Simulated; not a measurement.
# In4Ni2S8, BLYP: a self-consistent calculation at fixed positions

Program: an electronic-structure code (development build), plane waves with its own PAW datasets. The cell matches entry 1538642 of the Crystallography Open Database, at 0.983 times its volume per atom.

## Input

Lengths are in Å, energies in eV and positions fractional. Keys for the starting density, mixing and convergence are left out.

```yaml
crystal:
  lattice:
    - [0.0, 5.23026641, 5.23026641]
    - [5.23026641, 0.0, 5.23026641]
    - [5.23026641, 5.23026641, 0.0]
  atoms:
    - { symbol: In, position: [0.625, 0.625, 0.625] }
    - { symbol: In, position: [0.125, 0.625, 0.625] }
    - { symbol: In, position: [0.625, 0.625, 0.125] }
    - { symbol: In, position: [0.625, 0.125, 0.625] }
    - { symbol: Ni, position: [0.0, 0.0, 0.0] }
    - { symbol: Ni, position: [0.25, 0.25, 0.25] }
    - { symbol: S, position: [0.384, 0.384, 0.384] }
    - { symbol: S, position: [0.402, 0.866, 0.866] }
    - { symbol: S, position: [0.384, 0.384, 0.848] }
    - { symbol: S, position: [0.866, 0.402, 0.866] }
    - { symbol: S, position: [0.848, 0.384, 0.384] }
    - { symbol: S, position: [0.866, 0.866, 0.866] }
    - { symbol: S, position: [0.384, 0.848, 0.384] }
    - { symbol: S, position: [0.866, 0.866, 0.402] }
  symmetry: { detect: false, time_reversal: true }
kpoints:
  mp_grid: { grid: [3, 3, 3], shift: [0.0, 0.0, 0.0] }
magnetization:
  spin_polarized: true
scf:
  occupations: { method: fermi_dirac, width: 0.0549 }
  lower_state_search: "off"
hamiltonian:
  pseudopotentials: { kind: paw }
  xc: blyp
basis:
  ecutwfc: 420
```

## Result

- Free energy: -41408.1561 eV per cell, -2957.7254 eV per atom (its zero depends on the PAW datasets)
- Energy extrapolated to zero smearing: -41408.1264 eV per cell
- Valence electrons: 136
- k-points at the start of the run: 14
- Spin: collinear
- Total spin moment of the cell: about 0.0 μB

Electrons near each atom are the smooth valence density's integral over a sphere (radii in Å: In 1.40, Ni 1.38, S 1.32). The spheres may overlap, only waves up to 11 Å⁻¹ are summed, and the values aren't ionic charges. The spin moments are the program's own, from other spheres that don't overlap.

| Atom | Electrons | Spin moment, μB |
|---|---|---|
| In 1 | 11.67 | 0.00 |
| In 2 | 11.67 | 0.00 |
| In 3 | 11.67 | 0.00 |
| In 4 | 11.67 | 0.00 |
| Ni 5 | 17.19 | -1.23 |
| Ni 6 | 17.19 | 1.23 |
| S 7 | 5.45 | 0.10 |
| S 8 | 5.45 | -0.10 |
| S 9 | 5.45 | 0.10 |
| S 10 | 5.45 | -0.10 |
| S 11 | 5.45 | 0.10 |
| S 12 | 5.45 | -0.10 |
| S 13 | 5.45 | 0.10 |
| S 14 | 5.45 | -0.10 |

Long-wave Fourier components of the smooth valence density, as its integral over the cell times exp(-iG·r), in electrons:

| h k l | d, Å | Re | Im |
|---|---|---|---|
| 0 0 1 | 6.039 | -1.35 | 1.35 |
| 0 1 0 | 6.039 | -1.35 | 1.35 |
| 1 0 0 | 6.039 | -1.35 | 1.35 |
| 1 1 1 | 6.039 | -1.35 | -1.35 |
| 0 1 -1 | 3.698 | 29.7 | 0.00 |
| 1 0 -1 | 3.698 | 29.7 | 0.00 |
| 1 1 2 | 3.698 | 29.7 | 0.00 |
| 1 2 1 | 3.698 | 29.7 | 0.00 |
| 1 -1 0 | 3.698 | 29.7 | 0.00 |
| 2 1 1 | 3.698 | 29.7 | 0.00 |
| 0 1 2 | 3.154 | 24.5 | 24.5 |
| 0 2 1 | 3.154 | 24.5 | 24.5 |
| 1 0 2 | 3.154 | 24.5 | 24.5 |
| 1 1 -1 | 3.154 | 24.5 | -24.5 |

This state isn't known to be the ground state.
